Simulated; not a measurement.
# InAg2Yb, HSE06: a self-consistent calculation at fixed positions

Program: an electronic-structure code (development build), plane waves with its own PAW datasets. The cell is a known structure type with other elements put in, at an estimated volume. It was generated, and needn't be a real material.

## Input

Lengths are in Å, energies in eV and positions fractional. Keys for the starting density, mixing and convergence are left out.

```yaml
crystal:
  lattice:
    - [0.0, 3.40354831, 3.40354831]
    - [3.40354831, 0.0, 3.40354831]
    - [3.40354831, 3.40354831, 0.0]
  atoms:
    - { symbol: In, position: [0.0, 0.0, 0.0] }
    - { symbol: Ag, position: [0.25, 0.25, 0.25] }
    - { symbol: Ag, position: [0.75, 0.75, 0.75] }
    - { symbol: Yb, position: [0.5, 0.5, 0.5], spin: 1.0 }
kpoints:
  mp_grid: { grid: [3, 3, 3], shift: [0, 0, 0] }
magnetization:
  spin_polarized: true
scf:
  occupations: { method: fermi_dirac }
hamiltonian:
  pseudopotentials: { kind: paw }
  xc: hse06
basis:
  ecutwfc: 420
```

## Result

The hybrid ran on the mesh above. Its free energy and density were then corrected to a 5×5×5 mesh, by adding the change that a PBE run showed between the two meshes.

- Free energy: -34584.1093 eV per cell, -8646.0273 eV per atom (its zero depends on the PAW datasets)
- Valence electrons: 75
- k-points at the start of the run: 4
- Spin: collinear, with every site's spin moment under 0.01 μB

Electrons near each atom are the smooth valence density's integral over a sphere (radii in Å: In 1.40, Ag 1.40, Yb 1.40). The spheres may overlap, only waves up to 11 Å⁻¹ are summed, and the values aren't ionic charges.

| Atom | Electrons |
|---|---|
| In 1 | 11.54 |
| Ag 2 | 18.20 |
| Ag 3 | 18.20 |
| Yb 4 | 22.24 |

Long-wave Fourier components of the smooth valence density, as its integral over the cell times exp(-iG·r), in electrons:

| h k l | d, Å | Re | Im |
|---|---|---|---|
| 0 1 0 | 3.930 | -9.62 | 0.00 |
| 1 0 0 | 3.930 | -9.62 | 0.00 |
| 0 0 1 | 3.930 | -9.62 | 0.00 |
| 1 1 1 | 3.930 | -9.62 | 0.00 |
| 1 1 0 | 3.404 | -1.43 | 0.00 |
| 0 1 1 | 3.404 | -1.43 | 0.00 |
| 1 0 1 | 3.404 | -1.43 | 0.00 |
| 1 -1 0 | 2.407 | 41.1 | 0.00 |
| 0 1 -1 | 2.407 | 41.1 | 0.00 |
| 1 0 -1 | 2.407 | 41.1 | 0.00 |
| 1 2 1 | 2.407 | 41.1 | 0.00 |
| 2 1 1 | 2.407 | 41.1 | 0.00 |
| 1 1 2 | 2.407 | 41.1 | 0.00 |
| 0 2 1 | 2.052 | -7.45 | 0.00 |

This state isn't known to be the ground state.
